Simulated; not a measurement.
# Si4Pt4Ce2, PBE +U: a self-consistent calculation at fixed positions

Program: an electronic-structure code (development build), plane waves with its own PAW datasets. The cell is a known structure type with other elements put in, at an estimated volume. It was generated, and needn't be a real material.

## Input

Lengths are in Å, energies in eV and positions fractional. Keys for the starting density, mixing and convergence are left out.

```yaml
crystal:
  lattice:
    - [0.0, 8.648462, 0.0]
    - [4.324231, 0.0, 0.0]
    - [2.162116, 2.162116, -4.971682]
  atoms:
    - { symbol: Si, position: [0.1875, 0.375, 0.25], spin: 0.0 }
    - { symbol: Si, position: [0.6875, 0.375, 0.25], spin: 0.0 }
    - { symbol: Si, position: [0.3125, 0.625, 0.75], spin: 0.0 }
    - { symbol: Si, position: [0.8125, 0.625, 0.75], spin: 0.0 }
    - { symbol: Pt, position: [0.375, 0.25, 0.5], spin: 0.0 }
    - { symbol: Pt, position: [0.875, 0.25, 0.5], spin: 0.0 }
    - { symbol: Pt, position: [0.125, 0.75, 0.5], spin: 0.0 }
    - { symbol: Pt, position: [0.625, 0.75, 0.5], spin: 0.0 }
    - { symbol: Ce, position: [0.0, 0.0, 0.0], spin: 1.0 }
    - { symbol: Ce, position: [0.5, 0.0, 0.0], spin: 1.0 }
kpoints:
  mp_grid: { grid: [3, 5, 4], shift: [0.5, 0.5, 0.0] }
magnetization:
  spin_polarized: true
  magnetic_field: 8.63
scf:
  occupations: { method: methfessel_paxton, width: 0.1307 }
hamiltonian:
  pseudopotentials: { kind: paw }
  xc: pbe
  hubbard:
    projectors: all-electron-ortho-atomic
    sites: [{ species: Ce, l: f, u: 5.37, j: 0.92 }]
basis:
  ecutwfc: 420
```

## Result

- Free energy: -65795.1362 eV per cell, -6579.5136 eV per atom (its zero depends on the PAW datasets)
- Energy extrapolated to zero smearing: -65795.1361 eV per cell
- Valence electrons: 112
- k-points at the start of the run: 31
- Spin: collinear
- Total spin moment of the cell: about 2.1 μB

Electrons near each atom are the smooth valence density's integral over a sphere (radii in Å: Si 1.40, Pt 1.40, Ce 1.40). The spheres may overlap, only waves up to 11 Å⁻¹ are summed, and the values aren't ionic charges. The spin moments are the program's own, from other spheres that don't overlap.

| Atom | Electrons | Spin moment, μB |
|---|---|---|
| Si 1 | 3.64 | 0.00 |
| Si 2 | 3.64 | 0.00 |
| Si 3 | 3.64 | 0.00 |
| Si 4 | 3.64 | 0.00 |
| Pt 5 | 17.14 | 0.01 |
| Pt 6 | 17.14 | 0.01 |
| Pt 7 | 17.14 | 0.01 |
| Pt 8 | 17.14 | 0.01 |
| Ce 9 | 9.28 | 0.99 |
| Ce 10 | 9.28 | 0.99 |

Long-wave Fourier components of the smooth valence density, as its integral over the cell times exp(-iG·r), in electrons:

| h k l | d, Å | Re | Im |
|---|---|---|---|
| 0 0 1 | 4.972 | -42.9 | 0.00 |
| 2 0 1 | 3.966 | 7.87 | 0.00 |
| 0 1 0 | 3.966 | 7.86 | 0.00 |
| 0 1 1 | 3.966 | 7.86 | 0.00 |
| 2 0 0 | 3.966 | 7.86 | 0.00 |
| 2 1 1 | 3.058 | -30.5 | 0.00 |
| 2 -1 0 | 3.058 | -30.5 | 0.00 |
| 2 0 2 | 2.631 | 8.89 | 0.00 |
| 0 1 -1 | 2.631 | 8.89 | 0.00 |
| 0 1 2 | 2.631 | 8.89 | 0.00 |
| 2 0 -1 | 2.631 | 8.86 | 0.00 |
| 2 1 2 | 2.604 | 44.3 | 0.00 |
| 2 -1 1 | 2.604 | 44.3 | 0.00 |
| 2 1 0 | 2.604 | 44.3 | 0.00 |

This state isn't known to be the ground state. An open f shell has many self-consistent states, and a run often ends in a higher one.
